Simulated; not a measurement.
# Pt3F8C2Rb2, a composed functional: a self-consistent calculation at fixed positions

Program: an electronic-structure code (development build), plane waves with its own PAW datasets. The cell is a stack of two films. It was generated, and needn't be a real material.

## Input

Lengths are in Å, energies in eV and positions fractional. Keys for the starting density, mixing and convergence are left out.

```yaml
crystal:
  lattice:
    - [5.178437, -0.042539, 0.016496]
    - [-0.683193, -5.207669, 0.042779]
    - [0.02794, -0.075872, 8.994366]
  atoms:
    - { symbol: Pt, position: [0.730288, 0.96137, 0.132554] }
    - { symbol: Pt, position: [0.32733, 0.345096, 0.261225] }
    - { symbol: F, position: [0.995164, 0.264455, 0.134355] }
    - { symbol: F, position: [0.435344, 0.646733, 0.118301] }
    - { symbol: F, position: [0.476423, 0.16156, 0.100367] }
    - { symbol: F, position: [0.174343, 0.559333, 0.387596] }
    - { symbol: F, position: [0.22046, 0.080434, 0.36836] }
    - { symbol: F, position: [0.634036, 0.45765, 0.349001] }
    - { symbol: F, position: [0.683511, 0.959643, 0.332561] }
    - { symbol: F, position: [0.951596, 0.76115, 0.134219] }
    - { symbol: C, position: [0.872474, 0.953585, 0.582805] }
    - { symbol: C, position: [0.122598, 0.965016, 0.580594] }
    - { symbol: Pt, position: [0.49172, 0.943409, 0.580516] }
    - { symbol: Rb, position: [0.770432, 0.450498, 0.742281] }
    - { symbol: Rb, position: [0.218215, 0.945391, 0.912832] }
kpoints:
  mp_grid: { grid: [4, 4, 2], shift: [0.0, 0.0, 0.5] }
magnetization:
  spin_polarized: false
scf:
  occupations: { method: fermi_dirac }
  lower_state_search: "off"
hamiltonian:
  pseudopotentials: { kind: paw }
  xc: { exchange: { rpbe: 0.21, b88: 0.79 }, correlation: pbe }
basis:
  ecutwfc: 420
```

## Result

- Free energy: -51198.0184 eV per cell, -3413.2012 eV per atom (its zero depends on the PAW datasets)
- Energy extrapolated to zero smearing: -51197.9310 eV per cell
- Valence electrons: 136
- k-points at the start of the run: 16
- Spin: not polarised

Electrons near each atom are the smooth valence density's integral over a sphere (radii in Å: Pt 1.40, F 0.96, C 1.06, Rb 1.40). The spheres may overlap, only waves up to 11 Å⁻¹ are summed, and the values aren't ionic charges.

| Atom | Electrons |
|---|---|
| Pt 1 | 18.71 |
| Pt 2 | 18.29 |
| F 3 | 6.74 |
| F 4 | 6.72 |
| F 5 | 6.94 |
| F 6 | 6.73 |
| F 7 | 6.90 |
| F 8 | 6.75 |
| F 9 | 6.79 |
| F 10 | 7.02 |
| C 11 | 4.25 |
| C 12 | 4.29 |
| Pt 13 | 17.20 |
| Rb 14 | 7.48 |
| Rb 15 | 7.56 |

Long-wave Fourier components of the smooth valence density, as its integral over the cell times exp(-iG·r), in electrons:

| h k l | d, Å | Re | Im |
|---|---|---|---|
| 0 0 1 | 8.993 | -2.62 | -44.8 |
| 0 1 0 | 5.213 | 25.7 | -2.42 |
| 1 0 0 | 5.140 | -19.2 | -1.58 |
| 0 1 1 | 4.543 | -12.7 | 3.99 |
| 0 0 2 | 4.497 | -11.3 | -25.6 |
| 1 0 1 | 4.479 | 3.79 | 12.6 |
| 0 1 -1 | 4.477 | 10.9 | -5.68 |
| 1 0 -1 | 4.446 | 13.0 | 1.48 |
| 1 -1 0 | 3.906 | 4.12 | 7.44 |
| 1 -1 -1 | 3.591 | -10.5 | 23.3 |
| 1 -1 1 | 3.574 | 23.6 | -19.4 |
| 1 1 0 | 3.455 | -15.6 | 12.0 |
| 0 1 2 | 3.434 | 27.2 | -8.29 |
| 1 0 2 | 3.398 | 18.4 | 2.94 |

This state isn't known to be the ground state.
